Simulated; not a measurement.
# CuZn, a composed functional: a self-consistent calculation at fixed positions

Program: an electronic-structure code (development build), plane waves with its own PAW datasets. The cell matches entry 9008814 of the Crystallography Open Database, at 0.977 times its volume per atom.

## Input

Lengths are in Å, energies in eV and positions fractional. Keys for the starting density, mixing and convergence are left out.

```yaml
crystal:
  lattice:
    - [2.922644, 0.0, 0.0]
    - [0.0, 2.922644, 0.0]
    - [0.0, 0.0, 2.922644]
  atoms:
    - { symbol: Cu, position: [0.0, 0.0, 0.0] }
    - { symbol: Zn, position: [0.5, 0.5, 0.5] }
kpoints:
  mp_grid: { grid: [6, 6, 6], shift: [0.5, 0.5, 0.5] }
magnetization:
  spin_polarized: false
scf:
  occupations: { method: fermi_dirac }
  lower_state_search: "off"
hamiltonian:
  pseudopotentials: { kind: paw }
  xc: { exchange: { rpw86: 0.38, pbe: 0.62 }, correlation: pbe }
basis:
  ecutwfc: 420
```

## Result

- Free energy: -9966.3180 eV per cell, -4983.1590 eV per atom (its zero depends on the PAW datasets)
- Energy extrapolated to zero smearing: -9966.3129 eV per cell
- Valence electrons: 31
- k-points at the start of the run: 10
- Spin: not polarised

Electrons near each atom are the smooth valence density's integral over a sphere (radii in Å: Cu 1.40, Zn 1.40). The spheres may overlap, only waves up to 11 Å⁻¹ are summed, and the values aren't ionic charges.

| Atom | Electrons |
|---|---|
| Cu 1 | 18.95 |
| Zn 2 | 11.79 |

Long-wave Fourier components of the smooth valence density, as its integral over the cell times exp(-iG·r), in electrons:

| h k l | d, Å | Re | Im |
|---|---|---|---|
| 0 0 1 | 2.923 | 6.08 | 0.00 |
| 0 1 0 | 2.923 | 6.08 | 0.00 |
| 1 0 0 | 2.923 | 6.08 | 0.00 |
| 0 1 1 | 2.067 | 18.1 | 0.00 |
| 0 1 -1 | 2.067 | 18.1 | 0.00 |
| 1 0 1 | 2.067 | 18.1 | 0.00 |
| 1 0 -1 | 2.067 | 18.1 | 0.00 |
| 1 1 0 | 2.067 | 18.1 | 0.00 |
| 1 -1 0 | 2.067 | 18.1 | 0.00 |
| 1 1 1 | 1.687 | 4.31 | 0.00 |
| 1 1 -1 | 1.687 | 4.31 | 0.00 |
| 1 -1 1 | 1.687 | 4.31 | 0.00 |
| 1 -1 -1 | 1.687 | 4.31 | 0.00 |
| 0 0 2 | 1.461 | 13.0 | 0.00 |

This state isn't known to be the ground state.
